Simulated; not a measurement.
# Ga, BLYP: a self-consistent calculation at fixed positions

Program: an electronic-structure code (development build), plane waves with its own PAW datasets. The system is an isolated atom, molecule or cluster in a periodic box.

## Input

Lengths are in Å, energies in eV and positions fractional. Keys for the starting density, mixing and convergence are left out.

```yaml
crystal:
  lattice:
    - [8.721624, 0.0, 0.0]
    - [0.0, 10.618963, 0.0]
    - [0.0, 0.0, 11.058249]
  atoms:
    - { symbol: Ga, position: [0.299498, 0.577182, 0.625208] }
kpoints:
  mp_grid: { grid: [1, 1, 1], shift: [0.0, 0.0, 0.0] }
magnetization:
  spin_polarized: false
scf:
  occupations: { method: fermi_dirac }
  lower_state_search: "off"
hamiltonian:
  pseudopotentials: { kind: paw }
  xc: blyp
basis:
  ecutwfc: 420
```

## Result

- Free energy: -3790.9469 eV per cell, -3790.9469 eV per atom (its zero depends on the PAW datasets)
- Energy extrapolated to zero smearing: -3790.8121 eV per cell
- Valence electrons: 13
- k-points at the start of the run: 1
- Spin: not polarised

Electrons near each atom are the smooth valence density's integral over a sphere (radii in Å: Ga 1.40). The spheres may overlap, only waves up to 11 Å⁻¹ are summed, and the values aren't ionic charges.

| Atom | Electrons |
|---|---|
| Ga 1 | 11.49 |

Long-wave Fourier components of the smooth valence density, as its integral over the cell times exp(-iG·r), in electrons:

| h k l | d, Å | Re | Im |
|---|---|---|---|
| 0 0 1 | 11.058 | -8.82 | 8.85 |
| 0 1 0 | 10.619 | -11.0 | 5.81 |
| 1 0 0 | 8.722 | -3.75 | -11.7 |
| 0 1 1 | 7.659 | 3.54 | -11.5 |
| 0 1 -1 | 7.659 | 11.5 | 3.57 |
| 1 0 1 | 6.848 | 10.5 | 5.39 |
| 1 0 -1 | 6.848 | -5.42 | 10.5 |
| 1 1 0 | 6.740 | 8.43 | 8.25 |
| 1 -1 0 | 6.740 | -2.04 | 11.6 |
| 1 1 1 | 5.755 | -11.4 | 0.14 |
| 1 1 -1 | 5.755 | -0.11 | -11.4 |
| 1 -1 1 | 5.755 | -6.57 | -9.35 |
| 1 -1 -1 | 5.755 | 9.36 | -6.55 |
| 0 0 2 | 5.529 | -0.03 | -11.3 |

This state isn't known to be the ground state.
